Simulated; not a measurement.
# Rb2Cl6V2, a composed functional: a self-consistent calculation at fixed positions

Program: an electronic-structure code (development build), plane waves with its own PAW datasets. The cell is a slab in vacuum. It was generated, and needn't be a real material.

## Input

Lengths are in Å, energies in eV and positions fractional. Keys for the starting density, mixing and convergence are left out.

```yaml
crystal:
  lattice:
    - [5.883384, 0.0, 0.0]
    - [0.000352, -6.938809, 0.0]
    - [0.0, 0.0, 22.33289411]
  atoms:
    - { symbol: Rb, position: [0.780242, 0.948183, 0.51576631] }
    - { symbol: Rb, position: [0.254944, 0.460247, 0.42529553] }
    - { symbol: Cl, position: [0.272287, 0.730998, 0.56248078] }
    - { symbol: Cl, position: [0.796567, 0.475671, 0.52568764] }
    - { symbol: Cl, position: [0.237664, 0.20881, 0.57710194] }
    - { symbol: Cl, position: [0.745435, 0.739181, 0.38752721] }
    - { symbol: Cl, position: [0.257663, 0.984979, 0.42545735] }
    - { symbol: Cl, position: [0.767663, 0.220145, 0.3806045] }
    - { symbol: V, position: [0.97504, 0.461259, 0.61585749], spin: 2.0 }
    - { symbol: V, position: [0.486271, 0.453967, 0.6193955], spin: 2.0 }
kpoints:
  mp_grid: { grid: [3, 3, 1], shift: [0.0, 0.0, 0.0] }
magnetization:
  spin_polarized: true
scf:
  occupations: { method: gaussian, width: 0.1346 }
hamiltonian:
  pseudopotentials: { kind: paw }
  xc: { exchange: r2scan, correlation: pbe }
efield:
  axis: 3
  dipole_correction: true
basis:
  ecutwfc: 500
```

## Result

- Free energy: -18898.7994 eV per cell, -1889.8799 eV per atom (its zero depends on the PAW datasets)
- Energy extrapolated to zero smearing: -18898.7751 eV per cell
- Valence electrons: 86
- k-points at the start of the run: 5
- Spin: collinear
- Total spin moment of the cell: about 6.0 μB

Electrons near each atom are the smooth valence density's integral over a sphere (radii in Å: Rb 1.40, Cl 1.28, V 1.40). The spheres may overlap, only waves up to 11 Å⁻¹ are summed, and the values aren't ionic charges. The spin moments are the program's own, from other spheres that don't overlap.

| Atom | Electrons | Spin moment, μB |
|---|---|---|
| Rb 1 | 7.46 | 0.00 |
| Rb 2 | 7.45 | 0.00 |
| Cl 3 | 6.22 | 0.01 |
| Cl 4 | 6.29 | 0.03 |
| Cl 5 | 6.27 | 0.01 |
| Cl 6 | 6.04 | -0.51 |
| Cl 7 | 6.08 | -0.40 |
| Cl 8 | 6.01 | -0.56 |
| V 9 | 11.83 | 2.47 |
| V 10 | 11.69 | 2.69 |

Long-wave Fourier components of the smooth valence density, as its integral over the cell times exp(-iG·r), in electrons:

| h k l | d, Å | Re | Im |
|---|---|---|---|
| 0 0 1 | 22.333 | -71.5 | 8.64 |
| 0 0 2 | 11.166 | 35.7 | -13.1 |
| 0 0 3 | 7.444 | 3.12 | 11.9 |
| 0 1 0 | 6.939 | -20.8 | -5.70 |
| 0 1 1 | 6.626 | 18.9 | -11.5 |
| 0 1 -1 | 6.626 | 11.2 | 18.5 |
| 0 1 2 | 5.894 | -6.65 | 23.1 |
| 0 1 -2 | 5.894 | 4.26 | -19.8 |
| 1 0 0 | 5.883 | 2.53 | 0.31 |
| 1 0 1 | 5.689 | 2.40 | 0.37 |
| 1 0 -1 | 5.689 | -7.60 | 0.52 |
| 0 0 4 | 5.583 | -27.8 | -6.69 |
| 1 0 2 | 5.205 | -3.57 | -1.89 |
| 1 0 -2 | 5.205 | 8.92 | -1.22 |

This state isn't known to be the ground state.
